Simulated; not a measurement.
# Sc5Ca5, a composed functional: a self-consistent calculation at fixed positions

Program: an electronic-structure code (development build), plane waves with its own PAW datasets. The cell is a slab in vacuum. It was generated, and needn't be a real material.

## Input

Lengths are in Å, energies in eV and positions fractional. Keys for the starting density, mixing and convergence are left out.

```yaml
crystal:
  lattice:
    - [5.314577, 0.0, 0.0]
    - [0.138709, 3.695562, 0.0]
    - [0.0, 0.0, 28.14772751]
  atoms:
    - { symbol: Sc, position: [0.746616, 0.52697, 0.31293804] }
    - { symbol: Sc, position: [0.225353, 0.461468, 0.40708408] }
    - { symbol: Sc, position: [0.68368, 0.572974, 0.51078823] }
    - { symbol: Sc, position: [0.20462, 0.44926, 0.59741391] }
    - { symbol: Sc, position: [0.680609, 0.524004, 0.69773263] }
    - { symbol: Ca, position: [0.193687, 0.990067, 0.3019782] }
    - { symbol: Ca, position: [0.710626, 0.987931, 0.4088795] }
    - { symbol: Ca, position: [0.220656, 0.01969, 0.49052162] }
    - { symbol: Ca, position: [0.692997, 0.066558, 0.59298348] }
    - { symbol: Ca, position: [0.199677, 0.06482, 0.6980218] }
kpoints:
  mp_grid: { grid: [4, 5, 1], shift: [0.0, 0.0, 0.0] }
magnetization:
  spin_polarized: false
scf:
  occupations: { method: cold, width: 0.0547 }
  lower_state_search: "off"
hamiltonian:
  pseudopotentials: { kind: paw }
  xc: { exchange: { pbe: 0.59, rpw86: 0.41 }, correlation: lyp }
efield:
  axis: 3
  dipole_correction: true
basis:
  ecutwfc: 420
```

## Result

- Free energy: -19846.3317 eV per cell, -1984.6332 eV per atom (its zero depends on the PAW datasets)
- Energy extrapolated to zero smearing: -19846.3315 eV per cell
- Valence electrons: 105
- k-points at the start of the run: 11
- Spin: not polarised

Electrons near each atom are the smooth valence density's integral over a sphere (radii in Å: Sc 1.40, Ca 1.40). The spheres may overlap, only waves up to 11 Å⁻¹ are summed, and the values aren't ionic charges.

| Atom | Electrons |
|---|---|
| Sc 1 | 9.48 |
| Sc 2 | 9.54 |
| Sc 3 | 9.56 |
| Sc 4 | 9.48 |
| Sc 5 | 9.43 |
| Ca 6 | 8.52 |
| Ca 7 | 8.60 |
| Ca 8 | 8.65 |
| Ca 9 | 8.65 |
| Ca 10 | 8.54 |

Long-wave Fourier components of the smooth valence density, as its integral over the cell times exp(-iG·r), in electrons:

| h k l | d, Å | Re | Im |
|---|---|---|---|
| 0 0 1 | 28.148 | -69.5 | 0.76 |
| 0 0 2 | 14.074 | 4.53 | 0.47 |
| 0 0 3 | 9.383 | 21.8 | -1.64 |
| 0 0 4 | 7.037 | -1.46 | 0.22 |
| 0 0 5 | 5.630 | -16.3 | 1.87 |
| 1 0 0 | 5.311 | -1.77 | 0.14 |
| 1 0 1 | 5.219 | 2.36 | -3.73 |
| 1 0 -1 | 5.219 | 2.74 | 3.96 |
| 1 0 2 | 4.969 | -3.16 | 1.96 |
| 1 0 -2 | 4.969 | -4.10 | -3.41 |
| 0 0 6 | 4.691 | 0.81 | -0.87 |
| 1 0 3 | 4.622 | 1.08 | 2.17 |
| 1 0 -3 | 4.622 | 5.13 | -0.53 |
| 1 0 4 | 4.239 | 3.93 | -1.53 |

This state isn't known to be the ground state.
